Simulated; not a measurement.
# RhH3, PBE: a self-consistent calculation at fixed positions

Program: an electronic-structure code (development build), plane waves with its own PAW datasets. The system is an isolated atom, molecule or cluster in a periodic box.

## Input

Lengths are in Å, energies in eV and positions fractional. Keys for the starting density, mixing and convergence are left out.

```yaml
crystal:
  lattice:
    - [10.657093, 0.0, 0.0]
    - [0.0, 10.657093, 0.0]
    - [0.0, 0.0, 10.657093]
  atoms:
    - { symbol: Rh, position: [0.5, 0.5, 0.5], spin: 1 }
    - { symbol: H, position: [0.639647479, 0.5, 0.557369532] }
    - { symbol: H, position: [0.430176261, 0.620938264, 0.557369532] }
    - { symbol: H, position: [0.430176261, 0.379061736, 0.557369532] }
kpoints:
  mp_grid: { grid: [1, 1, 1], shift: [0.0, 0.0, 0.0] }
magnetization:
  spin_polarized: true
scf:
  occupations: { method: fermi_dirac, width: 0.0104 }
hamiltonian:
  pseudopotentials: { kind: paw }
  xc: pbe
basis:
  ecutwfc: 420
```

## Result

- Free energy: -6446.8794 eV per cell, -1611.7199 eV per atom (its zero depends on the PAW datasets)
- Energy extrapolated to zero smearing: -6446.8794 eV per cell
- Valence electrons: 20
- k-points at the start of the run: 1
- Spin: collinear, with every site's spin moment under 0.01 μB

Electrons near each atom are the smooth valence density's integral over a sphere (radii in Å: Rh 1.40, H 0.66). The spheres may overlap, only waves up to 11 Å⁻¹ are summed, and the values aren't ionic charges.

| Atom | Electrons |
|---|---|
| Rh 1 | 16.30 |
| H 2 | 0.65 |
| H 3 | 0.65 |
| H 4 | 0.65 |

Long-wave Fourier components of the smooth valence density, as its integral over the cell times exp(-iG·r), in electrons:

| h k l | d, Å | Re | Im |
|---|---|---|---|
| 0 0 1 | 10.657 | -19.0 | 1.20 |
| 0 1 0 | 10.657 | -18.7 | 0.00 |
| 1 0 0 | 10.657 | -18.7 | -0.08 |
| 0 1 1 | 7.536 | 17.8 | -0.96 |
| 0 1 -1 | 7.536 | 17.8 | 0.96 |
| 1 0 1 | 7.536 | 17.8 | -0.89 |
| 1 0 -1 | 7.536 | 17.7 | 1.03 |
| 1 1 0 | 7.536 | 17.5 | -0.14 |
| 1 -1 0 | 7.536 | 17.5 | -0.14 |
| 1 1 1 | 6.153 | -16.6 | 0.89 |
| 1 1 -1 | 6.153 | -16.7 | -0.62 |
| 1 -1 1 | 6.153 | -16.6 | 0.89 |
| 1 -1 -1 | 6.153 | -16.7 | -0.62 |
| 0 0 2 | 5.329 | 16.3 | -1.98 |

This state isn't known to be the ground state.
